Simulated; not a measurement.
# Ca4Au4Pb2, PBE: a self-consistent calculation at fixed positions

Program: an electronic-structure code (development build), plane waves with its own PAW datasets. The cell is strained, with displaced atoms. It was generated, and needn't be a real material.

## Input

Lengths are in Å, energies in eV and positions fractional. Keys for the starting density, mixing and convergence are left out.

```yaml
crystal:
  lattice:
    - [8.150567, -0.112627, -0.016387]
    - [-0.112627, 8.280616, -0.001885]
    - [-0.007799, -0.000897, 3.920886]
  atoms:
    - { symbol: Ca, position: [0.177047, 0.664238, 0.507023] }
    - { symbol: Ca, position: [0.320315, 0.171428, 0.496265] }
    - { symbol: Ca, position: [0.820663, 0.329596, 0.486915] }
    - { symbol: Ca, position: [0.671857, 0.827305, 0.539783] }
    - { symbol: Au, position: [0.616519, 0.127515, 0.017328] }
    - { symbol: Au, position: [0.867913, 0.619877, 0.980532] }
    - { symbol: Au, position: [0.37433, 0.874684, 0.01207] }
    - { symbol: Au, position: [0.129944, 0.367586, 0.009235] }
    - { symbol: Pb, position: [0.009929, 0.004219, 0.00574] }
    - { symbol: Pb, position: [0.503864, 0.497282, 0.983994] }
kpoints:
  mp_grid: { grid: [3, 2, 5], shift: [0.5, 0.5, 0.0] }
magnetization:
  spin_polarized: false
scf:
  occupations: { method: fermi_dirac }
  lower_state_search: "off"
hamiltonian:
  pseudopotentials: { kind: paw }
  xc: pbe
basis:
  ecutwfc: 420
```

## Result

- Free energy: -83684.3916 eV per cell, -8368.4392 eV per atom (its zero depends on the PAW datasets)
- Energy extrapolated to zero smearing: -83684.2957 eV per cell
- Valence electrons: 144
- k-points at the start of the run: 15
- Spin: not polarised

Electrons near each atom are the smooth valence density's integral over a sphere (radii in Å: Ca 1.40, Au 1.40, Pb 1.40). The spheres may overlap, only waves up to 11 Å⁻¹ are summed, and the values aren't ionic charges.

| Atom | Electrons |
|---|---|
| Ca 1 | 8.41 |
| Ca 2 | 8.44 |
| Ca 3 | 8.42 |
| Ca 4 | 8.41 |
| Au 5 | 17.83 |
| Au 6 | 17.82 |
| Au 7 | 17.83 |
| Au 8 | 17.82 |
| Pb 9 | 11.98 |
| Pb 10 | 11.99 |

Long-wave Fourier components of the smooth valence density, as its integral over the cell times exp(-iG·r), in electrons:

| h k l | d, Å | Re | Im |
|---|---|---|---|
| 0 1 0 | 8.278 | -0.50 | -1.85 |
| 1 0 0 | 8.148 | -1.83 | -1.20 |
| 1 -1 0 | 5.888 | -15.5 | -1.74 |
| 1 1 0 | 5.729 | -17.6 | -2.86 |
| 0 2 0 | 4.139 | 3.75 | -0.56 |
| 2 0 0 | 4.074 | 1.70 | -2.14 |
| 0 0 1 | 3.921 | 48.7 | 0.16 |
| 1 -2 0 | 3.732 | -18.8 | 1.13 |
| 2 -1 0 | 3.696 | 23.6 | -0.09 |
| 1 2 0 | 3.650 | 19.5 | 0.07 |
| 2 1 0 | 3.616 | -18.0 | -2.18 |
| 0 1 -1 | 3.544 | 4.68 | 1.84 |
| 0 1 1 | 3.543 | -3.83 | -3.83 |
| 1 0 -1 | 3.539 | 1.33 | -0.96 |

This state isn't known to be the ground state.
